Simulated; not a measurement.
# Ho2Ir4Si4, r2SCAN +U: a self-consistent calculation at fixed positions

Program: an electronic-structure code (development build), plane waves with its own PAW datasets. The cell is a known structure type with other elements put in, at an estimated volume. It was generated, and needn't be a real material.

## Input

Lengths are in Å, energies in eV and positions fractional. Keys for the starting density, mixing and convergence are left out.

```yaml
crystal:
  lattice:
    - [0.0, 8.12660085, 0.0]
    - [4.06330042, 0.0, 0.0]
    - [2.03164972, 2.03164972, -4.87043474]
  atoms:
    - { symbol: Ho, position: [0.0, 0.0, 0.0], spin: 4.0 }
    - { symbol: Ho, position: [0.5, 0.0, 0.0], spin: -4.0 }
    - { symbol: Ir, position: [0.375, 0.25, 0.5], spin: 1.0 }
    - { symbol: Ir, position: [0.875, 0.25, 0.5], spin: -1.0 }
    - { symbol: Ir, position: [0.125, 0.75, 0.5], spin: 1.0 }
    - { symbol: Ir, position: [0.625, 0.75, 0.5], spin: -1.0 }
    - { symbol: Si, position: [0.1915, 0.383, 0.234] }
    - { symbol: Si, position: [0.6915, 0.383, 0.234] }
    - { symbol: Si, position: [0.3085, 0.617, 0.766] }
    - { symbol: Si, position: [0.8085, 0.617, 0.766] }
kpoints:
  mp_grid: { grid: [3, 5, 4], shift: [0.5, 0.0, 0.5] }
magnetization:
  spin_polarized: true
scf:
  occupations: { method: fermi_dirac }
hamiltonian:
  pseudopotentials: { kind: paw }
  xc: r2scan
  hubbard:
    projectors: all-electron-ortho-atomic
    sites:
      - { species: Ho, l: f, u: 5.84, j: 0.78 }
      - { species: Ir, l: d, u: 4.39, j: 0.86 }
basis:
  ecutwfc: 500
```

## Result

- Free energy: -73018.1037 eV per cell, -7301.8104 eV per atom (its zero depends on the PAW datasets)
- Energy extrapolated to zero smearing: -73018.0583 eV per cell
- Valence electrons: 126
- k-points at the start of the run: 30
- Spin: collinear
- Total spin moment of the cell: about 0.0 μB

Electrons near each atom are the smooth valence density's integral over a sphere (radii in Å: Ho 1.40, Ir 1.40, Si 1.40). The spheres may overlap, only waves up to 11 Å⁻¹ are summed, and the values aren't ionic charges. The spin moments are the program's own, from other spheres that don't overlap.

| Atom | Electrons | Spin moment, μB |
|---|---|---|
| Ho 1 | 18.75 | 4.07 |
| Ho 2 | 18.75 | -4.07 |
| Ir 3 | 16.40 | 0.01 |
| Ir 4 | 16.40 | -0.01 |
| Ir 5 | 16.40 | -0.01 |
| Ir 6 | 16.40 | 0.01 |
| Si 7 | 4.11 | 0.00 |
| Si 8 | 4.11 | 0.00 |
| Si 9 | 4.11 | 0.00 |
| Si 10 | 4.11 | 0.00 |

Long-wave Fourier components of the smooth valence density, as its integral over the cell times exp(-iG·r), in electrons:

| h k l | d, Å | Re | Im |
|---|---|---|---|
| 0 0 1 | 4.870 | -19.8 | 0.00 |
| 2 0 0 | 3.750 | 25.3 | 0.00 |
| 0 1 0 | 3.750 | 25.3 | 0.00 |
| 0 1 1 | 3.750 | 25.3 | 0.00 |
| 2 0 1 | 3.750 | 25.3 | 0.00 |
| 2 1 1 | 2.873 | -8.90 | 0.00 |
| 2 -1 0 | 2.873 | -8.90 | 0.00 |
| 2 0 -1 | 2.537 | 24.7 | 0.00 |
| 0 1 2 | 2.537 | 24.7 | 0.00 |
| 0 1 -1 | 2.537 | 24.7 | 0.00 |
| 2 0 2 | 2.537 | 24.7 | 0.00 |
| 2 1 0 | 2.475 | 55.2 | 0.00 |
| 2 -1 -1 | 2.475 | 55.2 | 0.00 |
| 2 1 2 | 2.475 | 55.2 | 0.00 |

This state isn't known to be the ground state. An open f shell has many self-consistent states, and a run often ends in a higher one.
